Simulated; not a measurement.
# Co8V4Ga4, revPBE: a self-consistent calculation at fixed positions

Program: an electronic-structure code (development build), plane waves with its own PAW datasets. The cell is a slab in vacuum. It was generated, and needn't be a real material.

## Input

Lengths are in Å, energies in eV and positions fractional. Keys for the starting density, mixing and convergence are left out.

```yaml
crystal:
  lattice:
    - [3.999798, 0.0, 0.0]
    - [-2.079553, -3.649881, 0.0]
    - [0.0, 0.0, 25.878578]
  atoms:
    - { symbol: Co, position: [0.601042, 0.332406, 0.050144] }
    - { symbol: Co, position: [0.336171, 0.772347, 0.178444] }
    - { symbol: Co, position: [0.970916, 0.0687, 0.311465] }
    - { symbol: Co, position: [0.638671, 0.407174, 0.436951] }
    - { symbol: Co, position: [0.929822, 0.061736, 0.111673] }
    - { symbol: Co, position: [0.621732, 0.377601, 0.24427] }
    - { symbol: Co, position: [0.33137, 0.704381, 0.376707] }
    - { symbol: Co, position: [0.940703, 0.031541, 0.499192] }
    - { symbol: V, position: [0.300481, 0.68976, 0.07927] }
    - { symbol: V, position: [0.95066, 0.006523, 0.215845] }
    - { symbol: V, position: [0.635083, 0.390507, 0.341737] }
    - { symbol: V, position: [0.291858, 0.671994, 0.47488] }
    - { symbol: Ga, position: [0.964402, 0.02007, 0.014255] }
    - { symbol: Ga, position: [0.646769, 0.401167, 0.140686] }
    - { symbol: Ga, position: [0.323949, 0.722113, 0.274163] }
    - { symbol: Ga, position: [0.974171, 0.030023, 0.400969] }
kpoints:
  mp_grid: { grid: [5, 5, 1], shift: [0.0, 0.0, 0.0] }
magnetization:
  spin_polarized: false
scf:
  occupations: { method: fermi_dirac, width: 0.0792 }
  lower_state_search: "off"
hamiltonian:
  pseudopotentials: { kind: paw }
  xc: revpbe
basis:
  ecutwfc: 420
```

## Result

- Free energy: -67846.1436 eV per cell, -4240.3840 eV per atom (its zero depends on the PAW datasets)
- Energy extrapolated to zero smearing: -67845.9295 eV per cell
- Valence electrons: 240
- k-points at the start of the run: 13
- Spin: not polarised

Electrons near each atom are the smooth valence density's integral over a sphere (radii in Å: Co 1.39, V 1.40, Ga 1.40). The spheres may overlap, only waves up to 11 Å⁻¹ are summed, and the values aren't ionic charges.

| Atom | Electrons |
|---|---|
| Co 1 | 16.89 |
| Co 2 | 16.93 |
| Co 3 | 17.02 |
| Co 4 | 16.85 |
| Co 5 | 17.02 |
| Co 6 | 16.98 |
| Co 7 | 17.03 |
| Co 8 | 16.48 |
| V 9 | 12.33 |
| V 10 | 12.42 |
| V 11 | 12.46 |
| V 12 | 12.23 |
| Ga 13 | 11.97 |
| Ga 14 | 12.52 |
| Ga 15 | 12.53 |
| Ga 16 | 12.60 |

Long-wave Fourier components of the smooth valence density, as its integral over the cell times exp(-iG·r), in electrons:

| h k l | d, Å | Re | Im |
|---|---|---|---|
| 0 0 1 | 25.879 | -11.1 | -145 |
| 0 0 2 | 12.939 | 10.3 | 0.54 |
| 0 0 3 | 8.626 | -7.88 | -47.9 |
| 0 0 4 | 6.470 | 7.04 | -4.29 |
| 0 0 5 | 5.176 | -10.9 | -25.8 |
| 0 0 6 | 4.313 | 2.72 | -4.05 |
| 0 0 7 | 3.697 | -12.6 | -6.82 |
| 0 1 0 | 3.650 | 12.5 | -4.43 |
| 0 1 1 | 3.614 | 3.95 | -11.3 |
| 0 1 -1 | 3.614 | 2.46 | -7.64 |
| 1 -1 0 | 3.540 | 16.2 | 8.56 |
| 0 1 2 | 3.513 | 2.87 | -14.3 |
| 0 1 -2 | 3.513 | 8.91 | -1.36 |
| 1 -1 1 | 3.507 | -3.02 | -11.9 |

This state isn't known to be the ground state.
